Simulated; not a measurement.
# Pb4Br7Cl, PBE with spin-orbit coupling: a self-consistent calculation at fixed positions

Program: an electronic-structure code (development build), plane waves with its own PAW datasets. The cell is a crystal's, with a point defect. It was generated, and needn't be a real material.

## Input

Lengths are in Å, energies in eV and positions fractional. Keys for the starting density, mixing and convergence are left out.

```yaml
crystal:
  lattice:
    - [9.380646, 0.001383, -0.000645]
    - [0.001179, 7.995902, -5.2e-05]
    - [-0.000325, -3.0e-05, 4.723666]
  atoms:
    - { symbol: Pb, position: [0.126115, 0.295612, 0.133717] }
    - { symbol: Pb, position: [0.902008, 0.706021, 0.677392] }
    - { symbol: Pb, position: [0.618848, 0.218123, 0.745904] }
    - { symbol: Pb, position: [0.426087, 0.747217, 0.215272] }
    - { symbol: Br, position: [0.040269, 0.920996, 0.219892] }
    - { symbol: Br, position: [0.948106, 0.154399, 0.817139] }
    - { symbol: Cl, position: [0.576237, 0.707041, 0.78948] }
    - { symbol: Br, position: [0.440576, 0.340992, 0.287254] }
    - { symbol: Br, position: [0.849095, 0.494976, 0.242719] }
    - { symbol: Br, position: [0.176334, 0.514507, 0.742539] }
    - { symbol: Br, position: [0.319738, 0.035606, 0.772186] }
    - { symbol: Br, position: [0.636106, 0.999958, 0.291083] }
kpoints:
  mp_grid: { grid: [2, 3, 4], shift: [0.5, 0.5, 0.5] }
magnetization:
  noncollinear: true
  spin_orbit: true
scf:
  occupations: { method: cold, width: 0.1194 }
hamiltonian:
  pseudopotentials: { kind: paw_fr }
  xc: pbe
basis:
  ecutwfc: 420
```

## Result

- Free energy: -68352.0039 eV per cell, -5696.0003 eV per atom (its zero depends on the PAW datasets)
- Energy extrapolated to zero smearing: -68352.0039 eV per cell
- Valence electrons: 112
- k-points at the start of the run: 12
- Spin: spinor wavefunctions, with every site's spin moment under 0.01 μB

Electrons near each atom are the smooth valence density's integral over a sphere (radii in Å: Pb 1.40, Br 1.40, Cl 1.28). The spheres may overlap, only waves up to 11 Å⁻¹ are summed, and the values aren't ionic charges.

| Atom | Electrons |
|---|---|
| Pb 1 | 12.03 |
| Pb 2 | 11.85 |
| Pb 3 | 11.83 |
| Pb 4 | 11.86 |
| Br 5 | 6.07 |
| Br 6 | 6.20 |
| Cl 7 | 6.25 |
| Br 8 | 6.09 |
| Br 9 | 6.10 |
| Br 10 | 6.13 |
| Br 11 | 6.02 |
| Br 12 | 6.11 |

Long-wave Fourier components of the smooth valence density, as its integral over the cell times exp(-iG·r), in electrons:

| h k l | d, Å | Re | Im |
|---|---|---|---|
| 1 0 0 | 9.381 | -1.14 | 0.77 |
| 0 1 0 | 7.996 | -0.78 | -2.01 |
| 1 1 0 | 6.086 | -10.3 | -0.52 |
| 1 -1 0 | 6.084 | -1.86 | 4.44 |
| 0 0 1 | 4.724 | 6.85 | 1.87 |
| 2 0 0 | 4.690 | 16.9 | -3.30 |
| 1 0 -1 | 4.219 | 14.7 | -10.9 |
| 1 0 1 | 4.219 | -10.0 | -4.82 |
| 0 1 -1 | 4.067 | -0.53 | -8.30 |
| 0 1 1 | 4.067 | 1.89 | -5.75 |
| 2 1 0 | 4.046 | -21.2 | 3.19 |
| 2 -1 0 | 4.045 | 26.6 | -11.8 |
| 0 2 0 | 3.998 | -22.5 | -5.04 |
| 1 1 -1 | 3.732 | 13.8 | -9.96 |

This state isn't known to be the ground state.
